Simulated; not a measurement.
# ZrB, a composed functional: a self-consistent calculation at fixed positions

Program: an electronic-structure code (development build), plane waves with its own PAW datasets. The cell is a known structure type with other elements put in, then strained and with its atoms displaced. It was generated, and needn't be a real material.

## Input

Lengths are in Å, energies in eV and positions fractional. Keys for the starting density, mixing and convergence are left out.

```yaml
crystal:
  lattice:
    - [-0.020707, 2.298495, 2.262537]
    - [2.294359, -0.037078, 2.278908]
    - [2.288171, 2.308679, -0.030891]
  atoms:
    - { symbol: Zr, position: [0.009602, 0.010707, 0.968259] }
    - { symbol: B, position: [0.509179, 0.492444, 0.498378] }
kpoints:
  mp_grid: { grid: [4, 4, 4], shift: [0, 0, 0] }
magnetization:
  spin_polarized: false
scf:
  occupations: { method: methfessel_paxton, width: 0.0425 }
hamiltonian:
  pseudopotentials: { kind: paw }
  xc:
    exchange: hjs_pbesol
    correlation: pbesol
    exx: { coeff: 0.3, omega: 0.23 }
basis:
  ecutwfc: 420
```

## Result

The hybrid ran on the mesh above. Its free energy and density were then corrected to a 7×7×7 mesh, by adding the change that a PBEsol run showed between the two meshes.

- Free energy: -4303.9118 eV per cell, -2151.9559 eV per atom (its zero depends on the PAW datasets)
- Valence electrons: 15
- k-points at the start of the run: 36
- Spin: not polarised

Electrons near each atom are the smooth valence density's integral over a sphere (radii in Å: Zr 1.40, B 1.15). The spheres may overlap, only waves up to 11 Å⁻¹ are summed, and the values aren't ionic charges.

| Atom | Electrons |
|---|---|
| Zr 1 | 10.57 |
| B 2 | 3.13 |

Long-wave Fourier components of the smooth valence density, as its integral over the cell times exp(-iG·r), in electrons:

| h k l | d, Å | Re | Im |
|---|---|---|---|
| 0 1 0 | 2.682 | 3.96 | -0.41 |
| 0 0 1 | 2.673 | 3.86 | 1.01 |
| 1 0 0 | 2.657 | 3.92 | -0.23 |
| 1 1 1 | 2.625 | 3.82 | 0.36 |
| 1 0 1 | 2.322 | 4.93 | 0.50 |
| 0 1 1 | 2.301 | 4.85 | 0.58 |
| 1 1 0 | 2.286 | 4.77 | -0.51 |
| 0 1 -1 | 1.646 | 2.02 | -0.51 |
| 1 -1 0 | 1.644 | 2.09 | 0.00 |
| 1 0 -1 | 1.627 | 1.90 | -0.47 |
| 1 1 2 | 1.625 | 1.96 | 0.50 |
| 1 2 1 | 1.617 | 1.96 | 0.02 |
| 2 1 1 | 1.612 | 2.01 | 0.01 |
| 1 -1 1 | 1.409 | 1.11 | 0.23 |

This state isn't known to be the ground state.
